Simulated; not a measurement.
# GeSi2, HSE06: a self-consistent calculation at fixed positions

Program: an electronic-structure code (development build), plane waves with its own PAW datasets. The cell is a known structure type with other elements put in, then strained and with its atoms displaced. It was generated, and needn't be a real material.

## Input

Lengths are in Å, energies in eV and positions fractional. Keys for the starting density, mixing and convergence are left out.

```yaml
crystal:
  lattice:
    - [-0.04698, 3.190738, 0.043399]
    - [3.148363, -0.04698, -0.070977]
    - [1.637872, 1.518572, -3.941629]
  atoms:
    - { symbol: Ge, position: [0.064803, 0.993956, 0.964611] }
    - { symbol: Si, position: [0.360506, 0.433557, 0.282614] }
    - { symbol: Si, position: [0.671523, 0.664781, 0.655051] }
kpoints:
  mp_grid: { grid: [4, 5, 3], shift: [0, 0, 0] }
magnetization:
  spin_polarized: false
scf:
  occupations: { method: fermi_dirac }
hamiltonian:
  pseudopotentials: { kind: paw }
  xc: hse06
basis:
  ecutwfc: 420
```

## Result

The hybrid ran on the mesh above. Its free energy and density were then corrected to a 6×6×5 mesh, by adding the change that a PBE run showed between the two meshes.

- Free energy: -5565.4611 eV per cell, -1855.1537 eV per atom (its zero depends on the PAW datasets)
- Valence electrons: 22
- k-points at the start of the run: 31
- Spin: not polarised

Electrons near each atom are the smooth valence density's integral over a sphere (radii in Å: Ge 1.40, Si 1.40). The spheres may overlap, only waves up to 11 Å⁻¹ are summed, and the values aren't ionic charges.

| Atom | Electrons |
|---|---|
| Ge 1 | 13.54 |
| Si 2 | 3.77 |
| Si 3 | 3.70 |

Long-wave Fourier components of the smooth valence density, as its integral over the cell times exp(-iG·r), in electrons:

| h k l | d, Å | Re | Im |
|---|---|---|---|
| 0 0 1 | 3.924 | 9.31 | 2.14 |
| 1 0 0 | 2.982 | 7.66 | -3.72 |
| 0 1 1 | 2.965 | 8.65 | 2.57 |
| 1 0 1 | 2.928 | 8.29 | -1.87 |
| 0 1 0 | 2.876 | 8.07 | 0.82 |
| 1 -1 0 | 2.272 | 7.77 | -3.35 |
| 1 1 1 | 2.208 | 8.15 | -1.24 |
| 0 1 2 | 2.056 | 6.73 | 3.47 |
| 1 0 -1 | 2.049 | 6.09 | -4.40 |
| 1 -1 -1 | 2.011 | 5.73 | -4.55 |
| 1 0 2 | 1.997 | 7.23 | 0.27 |
| 0 1 -1 | 1.969 | 6.99 | -1.28 |
| 0 0 2 | 1.962 | 6.54 | 3.10 |
| 1 1 2 | 1.935 | 7.16 | 0.52 |

This state isn't known to be the ground state.
